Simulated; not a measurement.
# Cl12Ga4, a composed functional: a self-consistent calculation at fixed positions

Program: an electronic-structure code (development build), plane waves with its own PAW datasets. The cell is a slab in vacuum. It was generated, and needn't be a real material.

## Input

Lengths are in Å, energies in eV and positions fractional. Keys for the starting density, mixing and convergence are left out.

```yaml
crystal:
  lattice:
    - [11.308976, 0.0, 0.0]
    - [-3.947798, -9.067726, 0.0]
    - [0.0, 0.0, 20.6374341]
  atoms:
    - { symbol: Cl, position: [0.260536, 0.995464, 0.47721628] }
    - { symbol: Cl, position: [0.306918, 0.672393, 0.42601166] }
    - { symbol: Cl, position: [0.849319, 0.303055, 0.53267019] }
    - { symbol: Cl, position: [0.82364, 0.652904, 0.57638272] }
    - { symbol: Cl, position: [0.954692, 0.658475, 0.41479957] }
    - { symbol: Cl, position: [0.587614, 0.972249, 0.48310313] }
    - { symbol: Cl, position: [0.139551, 0.63579, 0.58812709] }
    - { symbol: Cl, position: [0.518746, 0.317311, 0.53356411] }
    - { symbol: Ga, position: [0.066669, 0.905599, 0.42250362] }
    - { symbol: Ga, position: [0.553543, 0.914366, 0.58056794] }
    - { symbol: Ga, position: [0.050473, 0.427122, 0.57893996] }
    - { symbol: Ga, position: [0.55742, 0.375114, 0.43751713] }
    - { symbol: Cl, position: [0.91306, 0.968005, 0.46935596] }
    - { symbol: Cl, position: [0.621968, 0.697344, 0.41187291] }
    - { symbol: Cl, position: [0.181826, 0.294896, 0.53580342] }
    - { symbol: Cl, position: [0.47198, 0.663601, 0.58444601] }
kpoints:
  mp_grid: { grid: [2, 2, 1], shift: [0.0, 0.5, 0.0] }
magnetization:
  spin_polarized: false
scf:
  occupations: { method: fermi_dirac, width: 0.1091 }
  lower_state_search: "off"
hamiltonian:
  pseudopotentials: { kind: paw }
  xc: { exchange: { pbe: 0.13, b88: 0.87 }, correlation: pbe }
efield:
  axis: 3
  dipole_correction: true
basis:
  ecutwfc: 420
```

## Result

- Free energy: -28163.9590 eV per cell, -1760.2474 eV per atom (its zero depends on the PAW datasets)
- Energy extrapolated to zero smearing: -28163.5819 eV per cell
- Valence electrons: 136
- k-points at the start of the run: 2
- Spin: not polarised

Electrons near each atom are the smooth valence density's integral over a sphere (radii in Å: Cl 1.28, Ga 1.40). The spheres may overlap, only waves up to 11 Å⁻¹ are summed, and the values aren't ionic charges.

| Atom | Electrons |
|---|---|
| Cl 1 | 6.11 |
| Cl 2 | 5.94 |
| Cl 3 | 6.12 |
| Cl 4 | 5.96 |
| Cl 5 | 6.12 |
| Cl 6 | 6.21 |
| Cl 7 | 6.39 |
| Cl 8 | 6.26 |
| Ga 9 | 11.85 |
| Ga 10 | 11.95 |
| Ga 11 | 12.27 |
| Ga 12 | 11.82 |
| Cl 13 | 6.11 |
| Cl 14 | 5.95 |
| Cl 15 | 6.08 |
| Cl 16 | 6.10 |

Long-wave Fourier components of the smooth valence density, as its integral over the cell times exp(-iG·r), in electrons:

| h k l | d, Å | Re | Im |
|---|---|---|---|
| 0 0 1 | 20.637 | -122 | 2.79 |
| 1 0 0 | 10.369 | -0.66 | 0.00 |
| 0 0 2 | 10.319 | 86.3 | -4.41 |
| 1 0 1 | 9.265 | 1.47 | -0.77 |
| 1 0 -1 | 9.265 | 0.59 | 0.54 |
| 0 1 0 | 9.068 | -6.75 | 16.8 |
| 1 -1 0 | 8.780 | -4.88 | -1.38 |
| 0 1 1 | 8.302 | 8.93 | -19.2 |
| 0 1 -1 | 8.302 | 0.03 | -5.26 |
| 1 -1 1 | 8.079 | -13.1 | -11.8 |
| 1 -1 -1 | 8.079 | 21.1 | 15.5 |
| 1 0 2 | 7.314 | -2.40 | 1.25 |
| 1 0 -2 | 7.314 | -1.63 | -0.35 |
| 0 0 3 | 6.879 | -39.5 | 4.20 |

This state isn't known to be the ground state.
